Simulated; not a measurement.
# Pb, PBE: a self-consistent calculation at fixed positions

Program: an electronic-structure code (development build), plane waves with its own PAW datasets. The system is an isolated atom, molecule or cluster in a periodic box.

## Input

Lengths are in Å, energies in eV and positions fractional. Keys for the starting density, mixing and convergence are left out.

```yaml
crystal:
  lattice:
    - [5.776281, 0.0, 0.0]
    - [0.0, 9.065531, 0.0]
    - [0.0, 0.0, 7.487957]
  atoms:
    - { symbol: Pb, position: [0.579092, 0.45793, 0.29081] }
kpoints:
  mp_grid: { grid: [1, 1, 1], shift: [0.0, 0.0, 0.0] }
magnetization:
  spin_polarized: false
scf:
  occupations: { method: fermi_dirac }
  lower_state_search: "off"
hamiltonian:
  pseudopotentials: { kind: paw }
  xc: pbe
basis:
  ecutwfc: 420
```

## Result

- Free energy: -11903.1488 eV per cell, -11903.1488 eV per atom (its zero depends on the PAW datasets)
- Energy extrapolated to zero smearing: -11902.9828 eV per cell
- Valence electrons: 14
- k-points at the start of the run: 1
- Spin: not polarised

Electrons near each atom are the smooth valence density's integral over a sphere (radii in Å: Pb 1.40). The spheres may overlap, only waves up to 11 Å⁻¹ are summed, and the values aren't ionic charges.

| Atom | Electrons |
|---|---|
| Pb 1 | 11.84 |

Long-wave Fourier components of the smooth valence density, as its integral over the cell times exp(-iG·r), in electrons:

| h k l | d, Å | Re | Im |
|---|---|---|---|
| 0 1 0 | 9.066 | -12.3 | -3.33 |
| 0 0 1 | 7.488 | -3.12 | -11.9 |
| 1 0 0 | 5.776 | -10.2 | 5.53 |
| 0 1 1 | 5.773 | -0.09 | 11.3 |
| 0 1 -1 | 5.773 | 5.63 | -9.81 |
| 1 1 0 | 4.871 | 10.4 | -2.48 |
| 1 -1 0 | 4.871 | 7.77 | -7.41 |
| 1 0 1 | 4.574 | 7.11 | 7.59 |
| 1 0 -1 | 4.574 | -2.48 | -10.1 |
| 0 2 0 | 4.533 | 8.65 | 5.05 |
| 1 1 1 | 4.083 | -4.55 | -8.55 |
| 1 1 -1 | 4.083 | -0.23 | 9.68 |
| 1 -1 1 | 4.083 | -8.24 | -5.09 |
| 1 -1 -1 | 4.083 | 4.68 | 8.48 |

This state isn't known to be the ground state.
